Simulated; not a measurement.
# AgO2In, PBEsol: a self-consistent calculation at fixed positions

Program: an electronic-structure code (development build), plane waves with its own PAW datasets. The cell is strained, with displaced atoms. It was generated, and needn't be a real material.

## Input

Lengths are in Å, energies in eV and positions fractional. Keys for the starting density, mixing and convergence are left out.

```yaml
crystal:
  lattice:
    - [1.585525, 2.738014, 0.083513]
    - [-1.640146, 2.76955, 0.026213]
    - [0.128243, -1.7142, 6.203053]
  atoms:
    - { symbol: Ag, position: [0.995043, 0.998269, 0.997376] }
    - { symbol: O, position: [0.084512, 0.125851, 0.325997] }
    - { symbol: O, position: [0.89441, 0.898297, 0.67577] }
    - { symbol: In, position: [0.520661, 0.500805, 0.497882] }
kpoints:
  mp_grid: { grid: [7, 6, 3], shift: [0.0, 0.5, 0.5] }
magnetization:
  spin_polarized: false
scf:
  occupations: { method: gaussian, width: 0.0222 }
  lower_state_search: "off"
hamiltonian:
  pseudopotentials: { kind: paw }
  xc: pbesol
basis:
  ecutwfc: 420
```

## Result

- Free energy: -14168.2716 eV per cell, -3542.0679 eV per atom (its zero depends on the PAW datasets)
- Energy extrapolated to zero smearing: -14168.2716 eV per cell
- Valence electrons: 44
- k-points at the start of the run: 63
- Spin: not polarised

Electrons near each atom are the smooth valence density's integral over a sphere (radii in Å: Ag 1.40, O 0.95, In 1.40). The spheres may overlap, only waves up to 11 Å⁻¹ are summed, and the values aren't ionic charges.

| Atom | Electrons |
|---|---|
| Ag 1 | 18.19 |
| O 2 | 5.72 |
| O 3 | 5.70 |
| In 4 | 11.88 |

Long-wave Fourier components of the smooth valence density, as the integral over the cell of the density times exp(-iG·r), in electrons:

| h k l | d, Å | Re | Im |
|---|---|---|---|
| 0 0 1 | 6.233 | 0.85 | 0.17 |
| 0 0 2 | 3.116 | 15.4 | 0.69 |
| 0 1 0 | 2.772 | 11.2 | -0.32 |
| 1 0 0 | 2.748 | 11.8 | 1.72 |
| 1 1 -1 | 2.707 | 11.0 | 1.28 |
| 0 1 -1 | 2.697 | 20.4 | -0.33 |
| 1 1 0 | 2.669 | 20.2 | -0.45 |
| 1 0 -1 | 2.608 | 18.8 | -0.69 |
| 1 0 1 | 2.429 | 9.99 | -0.62 |
| 0 1 1 | 2.395 | 9.54 | 0.89 |
| 1 1 -2 | 2.331 | 9.13 | -0.86 |
| 1 1 1 | 2.260 | -2.75 | 1.36 |
| 0 1 -2 | 2.257 | -2.73 | 0.41 |
| 1 0 -2 | 2.167 | -2.30 | 0.33 |

This state isn't known to be the ground state.
